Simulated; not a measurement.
# RhIr4O8, r2SCAN: a self-consistent calculation at fixed positions

Program: an electronic-structure code (development build), plane waves with its own PAW datasets. The cell is a known structure type with other elements put in, at an estimated volume. It was generated, and needn't be a real material.

## Input

Lengths are in Å, energies in eV and positions fractional. Keys for the starting density, mixing and convergence are left out.

```yaml
crystal:
  lattice:
    - [0.0, 0.0, 2.971052]
    - [4.73976, -4.73976, 1.485526]
    - [4.73976, 4.73976, -1.485526]
  atoms:
    - { symbol: Rh, position: [0.5, 0.0, 0.0] }
    - { symbol: Ir, position: [0.1664, 0.18473, 0.51753] }
    - { symbol: Ir, position: [0.35113, 0.48247, 0.18472] }
    - { symbol: Ir, position: [0.8336, 0.81527, 0.48247] }
    - { symbol: Ir, position: [0.64887, 0.51753, 0.81528] }
    - { symbol: O, position: [0.5451, 0.2951, 0.3853] }
    - { symbol: O, position: [0.8402, 0.6147, 0.2951] }
    - { symbol: O, position: [0.4549, 0.7049, 0.6147] }
    - { symbol: O, position: [0.1598, 0.3853, 0.7049] }
    - { symbol: O, position: [0.7968, 0.0516, 0.6452] }
    - { symbol: O, position: [0.8484, 0.3548, 0.0516] }
    - { symbol: O, position: [0.2032, 0.9484, 0.3548] }
    - { symbol: O, position: [0.1516, 0.6452, 0.9484] }
kpoints:
  mp_grid: { grid: [6, 3, 3], shift: [0.0, 0.0, 0.0] }
magnetization:
  spin_polarized: false
scf:
  occupations: { method: tetrahedron }
  lower_state_search: "off"
hamiltonian:
  pseudopotentials: { kind: paw }
  xc: r2scan
basis:
  ecutwfc: 500
```

## Result

- Free energy: -58740.4296 eV per cell, -4518.4946 eV per atom (its zero depends on the PAW datasets)
- Valence electrons: 133
- k-points at the start of the run: 28
- Spin: not polarised

Electrons near each atom are the smooth valence density's integral over a sphere (radii in Å: Rh 1.40, Ir 1.40, O 0.95). The spheres may overlap, only waves up to 11 Å⁻¹ are summed, and the values aren't ionic charges.

| Atom | Electrons |
|---|---|
| Rh 1 | 15.71 |
| Ir 2 | 17.53 |
| Ir 3 | 17.53 |
| Ir 4 | 17.53 |
| Ir 5 | 17.53 |
| O 6 | 6.03 |
| O 7 | 6.04 |
| O 8 | 6.03 |
| O 9 | 6.04 |
| O 10 | 5.93 |
| O 11 | 5.93 |
| O 12 | 5.93 |
| O 13 | 5.93 |

Long-wave Fourier components of the smooth valence density, as its integral over the cell times exp(-iG·r), in electrons:

| h k l | d, Å | Re | Im |
|---|---|---|---|
| 0 0 1 | 6.703 | -10.3 | 0.00 |
| 0 1 0 | 6.703 | -10.3 | 0.00 |
| 0 1 -1 | 4.740 | -15.0 | 0.00 |
| 0 1 1 | 4.740 | -15.0 | 0.00 |
| 0 0 2 | 3.352 | 16.4 | 0.00 |
| 0 2 0 | 3.352 | 16.4 | 0.00 |
| 0 1 -2 | 2.998 | 37.7 | 0.00 |
| 0 2 -1 | 2.998 | 23.3 | 0.00 |
| 0 1 2 | 2.998 | 23.3 | 0.00 |
| 0 2 1 | 2.998 | 37.7 | 0.00 |
| 1 0 0 | 2.835 | -8.08 | 0.00 |
| 1 0 -1 | 2.835 | -8.08 | 0.00 |
| 1 1 0 | 2.835 | -8.08 | 0.00 |
| 1 1 -1 | 2.835 | -8.08 | 0.00 |

This state isn't known to be the ground state.
